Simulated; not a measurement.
# Sr2Pt4, RPBE: a self-consistent calculation at fixed positions

Program: an electronic-structure code (development build), plane waves with its own PAW datasets. The cell is a known structure type with other elements put in, then strained and with its atoms displaced. It was generated, and needn't be a real material.

## Input

Lengths are in Å, energies in eV and positions fractional. Keys for the starting density, mixing and convergence are left out.

```yaml
crystal:
  lattice:
    - [0.001371, 3.789387, 3.732937]
    - [3.873623, 0.04484, 3.689468]
    - [4.055248, 3.927542, -0.136784]
  atoms:
    - { symbol: Sr, position: [0.00365, 0.020307, 0.005684] }
    - { symbol: Sr, position: [0.216628, 0.241694, 0.261773] }
    - { symbol: Pt, position: [0.640994, 0.622949, 0.604104] }
    - { symbol: Pt, position: [0.129405, 0.652726, 0.579403] }
    - { symbol: Pt, position: [0.612054, 0.625954, 0.125955] }
    - { symbol: Pt, position: [0.579147, 0.138427, 0.664029] }
kpoints:
  mp_grid: { grid: [4, 4, 4], shift: [0.5, 0.0, 0.5] }
magnetization:
  spin_polarized: false
scf:
  occupations: { method: fermi_dirac }
  lower_state_search: "off"
hamiltonian:
  pseudopotentials: { kind: paw }
  xc: rpbe
basis:
  ecutwfc: 420
```

## Result

- Free energy: -57252.9659 eV per cell, -9542.1610 eV per atom (its zero depends on the PAW datasets)
- Energy extrapolated to zero smearing: -57252.9022 eV per cell
- Valence electrons: 92
- k-points at the start of the run: 32
- Spin: not polarised

Electrons near each atom are the smooth valence density's integral over a sphere (radii in Å: Sr 1.40, Pt 1.40). The spheres may overlap, only waves up to 11 Å⁻¹ are summed, and the values aren't ionic charges.

| Atom | Electrons |
|---|---|
| Sr 1 | 8.23 |
| Sr 2 | 8.23 |
| Pt 3 | 17.12 |
| Pt 4 | 17.17 |
| Pt 5 | 17.09 |
| Pt 6 | 17.15 |

Long-wave Fourier components of the smooth valence density, as its integral over the cell times exp(-iG·r), in electrons:

| h k l | d, Å | Re | Im |
|---|---|---|---|
| 0 0 1 | 4.628 | -15.0 | 10.7 |
| 1 0 0 | 4.415 | -14.4 | 9.92 |
| 1 1 1 | 4.414 | -13.9 | -15.3 |
| 0 1 0 | 4.353 | -12.0 | 13.1 |
| 0 1 1 | 3.957 | 7.84 | -1.36 |
| 1 0 1 | 3.832 | -3.36 | -1.62 |
| 1 1 0 | 3.776 | -0.06 | -2.88 |
| 1 1 2 | 2.819 | 7.35 | -2.09 |
| 1 0 -1 | 2.796 | 7.01 | 6.34 |
| 0 1 -1 | 2.721 | 6.96 | -7.00 |
| 1 -1 0 | 2.692 | 8.48 | -4.23 |
| 1 2 1 | 2.671 | 7.54 | 0.12 |
| 2 1 1 | 2.659 | 6.95 | 4.49 |
| 0 1 2 | 2.438 | 9.00 | 22.5 |

This state isn't known to be the ground state.
